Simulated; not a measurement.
# HgPd2Ge2, r2SCAN +U: a self-consistent calculation at fixed positions

Program: an electronic-structure code (development build), plane waves with its own PAW datasets. The cell is a known structure type with other elements put in, then strained and with its atoms displaced. It was generated, and needn't be a real material.

## Input

Lengths are in Å, energies in eV and positions fractional. Keys for the starting density, mixing and convergence are left out.

```yaml
crystal:
  lattice:
    - [-0.003038, 4.277857, 0.006357]
    - [3.97675, -0.003038, -0.139067]
    - [2.150434, 2.129932, -4.960214]
  atoms:
    - { symbol: Hg, position: [0.006082, 0.968119, 0.052744] }
    - { symbol: Pd, position: [0.791265, 0.274065, 0.470761] }
    - { symbol: Pd, position: [0.257983, 0.75543, 0.477805] }
    - { symbol: Ge, position: [0.303786, 0.371013, 0.284073] }
    - { symbol: Ge, position: [0.652, 0.658935, 0.758073] }
kpoints:
  mp_grid: { grid: [5, 5, 4], shift: [0.5, 0.5, 0.5] }
magnetization:
  spin_polarized: false
scf:
  occupations: { method: fermi_dirac, width: 0.0841 }
  lower_state_search: "off"
hamiltonian:
  pseudopotentials: { kind: paw }
  xc: r2scan
  hubbard:
    projectors: all-electron-ortho-atomic
    sites: [{ species: Pd, l: d, u_eff: 1.03 }]
basis:
  ecutwfc: 500
```

## Result

- Free energy: -36402.2962 eV per cell, -7280.4592 eV per atom (its zero depends on the PAW datasets)
- Energy extrapolated to zero smearing: -36402.2727 eV per cell
- Valence electrons: 84
- k-points at the start of the run: 50
- Spin: not polarised

Electrons near each atom are the smooth valence density's integral over a sphere (radii in Å: Hg 1.40, Pd 1.40, Ge 1.40). The spheres may overlap, only waves up to 11 Å⁻¹ are summed, and the values aren't ionic charges.

| Atom | Electrons |
|---|---|
| Hg 1 | 18.65 |
| Pd 2 | 18.01 |
| Pd 3 | 17.81 |
| Ge 4 | 14.24 |
| Ge 5 | 13.21 |

Eigenvalues of the Hubbard occupation matrices (for one spin):

- Pd 2 4d: 0.90 0.93 0.94 0.95 0.97
- Pd 3 4d: 0.91 0.93 0.94 0.94 0.97

Long-wave Fourier components of the smooth valence density, as its integral over the cell times exp(-iG·r), in electrons:

| h k l | d, Å | Re | Im |
|---|---|---|---|
| 0 0 1 | 4.885 | -16.1 | -9.97 |
| 1 0 0 | 3.923 | 7.83 | -2.42 |
| 1 0 1 | 3.914 | -7.01 | -5.52 |
| 0 1 1 | 3.769 | 0.05 | 1.72 |
| 0 1 0 | 3.593 | -0.60 | 4.19 |
| 1 -1 0 | 2.912 | 7.26 | 2.88 |
| 1 1 1 | 2.908 | 7.32 | -1.65 |
| 0 1 2 | 2.607 | 21.8 | -9.54 |
| 1 0 -1 | 2.595 | 23.6 | 8.34 |
| 1 0 2 | 2.588 | 20.1 | -8.12 |
| 1 -1 -1 | 2.561 | 26.1 | -5.24 |
| 1 1 2 | 2.553 | 33.9 | -4.64 |
| 1 1 0 | 2.448 | 21.5 | -3.34 |
| 1 -1 1 | 2.446 | 29.6 | -3.50 |

This state isn't known to be the ground state.
